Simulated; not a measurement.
# Li2Cl2CoAu2B2, r2SCAN: a self-consistent calculation at fixed positions

Program: an electronic-structure code (development build), plane waves with its own PAW datasets. The cell is a stack of two films. It was generated, and needn't be a real material.

## Input

Lengths are in Å, energies in eV and positions fractional. Keys for the starting density, mixing and convergence are left out.

```yaml
crystal:
  lattice:
    - [4.22207, -0.023568, 0.002885]
    - [2.056278, 3.623359, 0.03543]
    - [0.006484, 0.087813, 9.393528]
  atoms:
    - { symbol: Li, position: [0.591105, 0.680921, 0.067498] }
    - { symbol: Li, position: [0.911619, 0.026301, 0.303054] }
    - { symbol: Cl, position: [0.249438, 0.34271, 0.188411] }
    - { symbol: Cl, position: [0.562193, 0.69156, 0.434919] }
    - { symbol: Co, position: [0.050054, 0.762127, 0.700444] }
    - { symbol: Au, position: [0.715327, 0.446359, 0.775156] }
    - { symbol: Au, position: [0.403344, 0.065383, 0.609765] }
    - { symbol: B, position: [0.668294, 0.963389, 0.8981] }
    - { symbol: B, position: [0.287393, 0.358005, 0.900326] }
kpoints:
  mp_grid: { grid: [5, 5, 2], shift: [0.0, 0.5, 0.0] }
magnetization:
  spin_polarized: false
scf:
  occupations: { method: fermi_dirac }
  lower_state_search: "off"
hamiltonian:
  pseudopotentials: { kind: paw }
  xc: r2scan
basis:
  ecutwfc: 500
```

## Result

- Free energy: -34348.2181 eV per cell, -3816.4687 eV per atom (its zero depends on the PAW datasets)
- Energy extrapolated to zero smearing: -34348.1465 eV per cell
- Valence electrons: 81
- k-points at the start of the run: 26
- Spin: not polarised

Electrons near each atom are the smooth valence density's integral over a sphere (radii in Å: Li 1.40, Cl 1.28, Co 1.39, Au 1.40, B 1.15). The spheres may overlap, only waves up to 11 Å⁻¹ are summed, and the values aren't ionic charges.

| Atom | Electrons |
|---|---|
| Li 1 | 2.66 |
| Li 2 | 2.43 |
| Cl 3 | 6.25 |
| Cl 4 | 6.43 |
| Co 5 | 16.86 |
| Au 6 | 18.14 |
| Au 7 | 18.16 |
| B 8 | 2.75 |
| B 9 | 2.62 |

Long-wave Fourier components of the smooth valence density, as its integral over the cell times exp(-iG·r), in electrons:

| h k l | d, Å | Re | Im |
|---|---|---|---|
| 0 0 1 | 9.392 | -13.5 | 35.8 |
| 0 0 2 | 4.696 | -22.9 | -14.9 |
| 1 0 0 | 3.683 | -6.36 | 0.41 |
| 0 1 0 | 3.634 | -1.56 | 4.81 |
| 1 1 0 | 3.618 | -5.44 | -1.97 |
| 1 0 -1 | 3.439 | 10.1 | 3.95 |
| 1 0 1 | 3.420 | -1.28 | 9.04 |
| 0 1 1 | 3.411 | -17.6 | -6.39 |
| 1 1 1 | 3.388 | 5.17 | 4.99 |
| 0 1 -1 | 3.368 | -5.63 | -2.56 |
| 1 1 -1 | 3.364 | 5.94 | -3.08 |
| 0 0 3 | 3.131 | 7.29 | -7.88 |
| 1 0 -2 | 2.910 | 1.44 | -5.79 |
| 0 1 2 | 2.901 | 11.8 | -13.7 |

This state isn't known to be the ground state.
